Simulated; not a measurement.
# Cs2O6V2, a composed functional: a self-consistent calculation at fixed positions

Program: an electronic-structure code (development build), plane waves with its own PAW datasets. The cell is a known structure type with other elements put in, at an estimated volume. It was generated, and needn't be a real material.

## Input

Lengths are in Å, energies in eV and positions fractional. Keys for the starting density, mixing and convergence are left out.

```yaml
crystal:
  lattice:
    - [5.91324832, 0.0, 0.0]
    - [-2.95662466, 5.12102452, 0.0]
    - [0.0, 0.0, 5.04899667]
  atoms:
    - { symbol: Cs, position: [0.3333, 0.6667, 0.25] }
    - { symbol: Cs, position: [0.6666, 0.3333, 0.75] }
    - { symbol: O, position: [0.15, 0.85, 0.725] }
    - { symbol: O, position: [0.3, 0.15, 0.225] }
    - { symbol: O, position: [0.15, 0.3, 0.725] }
    - { symbol: O, position: [0.85, 0.15, 0.225] }
    - { symbol: O, position: [0.7, 0.85, 0.725] }
    - { symbol: O, position: [0.85, 0.7, 0.225] }
    - { symbol: V, position: [0.0, 0.0, 0.0275] }
    - { symbol: V, position: [0.0, 0.0, 0.5275] }
kpoints:
  mp_grid: { grid: [4, 4, 4], shift: [0.0, 0.0, 0.5] }
magnetization:
  spin_polarized: false
scf:
  occupations: { method: cold, width: 0.2009 }
  lower_state_search: "off"
hamiltonian:
  pseudopotentials: { kind: paw }
  xc:
    exchange: { pbe: { weight: 1.0, kappa: 1.078, mu: 0.1356 } }
    correlation: lyp
basis:
  ecutwfc: 420
```

## Result

- Free energy: -20320.3190 eV per cell, -2032.0319 eV per atom (its zero depends on the PAW datasets)
- Energy extrapolated to zero smearing: -20320.3190 eV per cell
- Valence electrons: 80
- k-points at the start of the run: 20
- Spin: not polarised

Electrons near each atom are the smooth valence density's integral over a sphere (radii in Å: Cs 1.40, O 0.95, V 1.40). The spheres may overlap, only waves up to 11 Å⁻¹ are summed, and the values aren't ionic charges.

| Atom | Electrons |
|---|---|
| Cs 1 | 6.74 |
| Cs 2 | 6.74 |
| O 3 | 5.59 |
| O 4 | 5.59 |
| O 5 | 5.59 |
| O 6 | 5.59 |
| O 7 | 5.59 |
| O 8 | 5.59 |
| V 9 | 13.42 |
| V 10 | 13.42 |

Long-wave Fourier components of the smooth valence density, as its integral over the cell times exp(-iG·r), in electrons:

| h k l | d, Å | Re | Im |
|---|---|---|---|
| 0 1 0 | 5.121 | 24.8 | 0.00 |
| 1 0 0 | 5.121 | 24.8 | 0.00 |
| 1 -1 0 | 5.121 | 24.8 | 0.00 |
| 0 1 1 | 3.595 | 0.63 | -1.02 |
| 0 1 -1 | 3.595 | -0.63 | -1.02 |
| 1 0 1 | 3.595 | -0.63 | 1.02 |
| 1 0 -1 | 3.595 | 0.63 | 1.03 |
| 1 -1 1 | 3.595 | 0.63 | -1.02 |
| 1 -1 -1 | 3.595 | -0.63 | -1.03 |
| 1 1 0 | 2.957 | 14.0 | 0.00 |
| 1 -2 0 | 2.957 | 14.0 | 0.00 |
| 2 -1 0 | 2.957 | 14.0 | 0.00 |
| 0 2 0 | 2.561 | 1.24 | 0.00 |
| 2 0 0 | 2.561 | 1.24 | 0.00 |

This state isn't known to be the ground state.
